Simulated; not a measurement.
# LuS2Ba, a composed functional: a self-consistent calculation at fixed positions

Program: an electronic-structure code (development build), plane waves with its own PAW datasets. The cell is a known structure type with other elements put in, at an estimated volume. It was generated, and needn't be a real material.

## Input

Lengths are in Å, energies in eV and positions fractional. Keys for the starting density, mixing and convergence are left out.

```yaml
crystal:
  lattice:
    - [1.974222, 3.419445, 0.0]
    - [-1.974222, 3.419445, 0.0]
    - [0.0, -2.27963, 7.531496]
  atoms:
    - { symbol: Lu, position: [0.5, 0.5, 0.5] }
    - { symbol: S, position: [0.2303, 0.2303, 0.6909] }
    - { symbol: S, position: [0.7697, 0.7697, 0.3091] }
    - { symbol: Ba, position: [0.0, 0.0, 0.0] }
kpoints:
  mp_grid: { grid: [5, 5, 3], shift: [0.0, 0.0, 0.5] }
magnetization:
  spin_polarized: false
scf:
  occupations: { method: fermi_dirac }
  lower_state_search: "off"
hamiltonian:
  pseudopotentials: { kind: paw }
  xc:
    exchange: { pbe: { weight: 1.0, kappa: 0.565, mu: 0.2323 } }
    correlation: { pbe: { weight: 1.0, beta: 0.041 } }
basis:
  ecutwfc: 420
```

## Result

- Free energy: -22542.8747 eV per cell, -5635.7187 eV per atom (its zero depends on the PAW datasets)
- Energy extrapolated to zero smearing: -22542.8490 eV per cell
- Valence electrons: 47
- k-points at the start of the run: 24
- Spin: not polarised

Electrons near each atom are the smooth valence density's integral over a sphere (radii in Å: Lu 1.40, S 1.32, Ba 1.40). The spheres may overlap, only waves up to 11 Å⁻¹ are summed, and the values aren't ionic charges.

| Atom | Electrons |
|---|---|
| Lu 1 | 22.90 |
| S 2 | 5.44 |
| S 3 | 5.44 |
| Ba 4 | 7.41 |

Long-wave Fourier components of the smooth valence density, as its integral over the cell times exp(-iG·r), in electrons:

| h k l | d, Å | Re | Im |
|---|---|---|---|
| 0 0 1 | 7.532 | -18.9 | 0.00 |
| 0 0 2 | 3.766 | 18.7 | 0.00 |
| 0 1 0 | 3.381 | -13.3 | 0.00 |
| 1 0 0 | 3.381 | -13.3 | 0.00 |
| 1 1 -1 | 3.381 | -13.3 | 0.00 |
| 0 1 -1 | 3.273 | 16.0 | 0.00 |
| 1 0 -1 | 3.273 | 16.0 | 0.00 |
| 1 1 0 | 3.273 | 16.0 | 0.00 |
| 0 1 1 | 2.925 | 24.7 | 0.00 |
| 1 0 1 | 2.925 | 24.7 | 0.00 |
| 1 1 -2 | 2.925 | 24.7 | 0.00 |
| 0 1 -2 | 2.727 | -10.8 | 0.00 |
| 1 0 -2 | 2.727 | -10.8 | 0.00 |
| 1 1 1 | 2.727 | -10.8 | 0.00 |

This state isn't known to be the ground state.
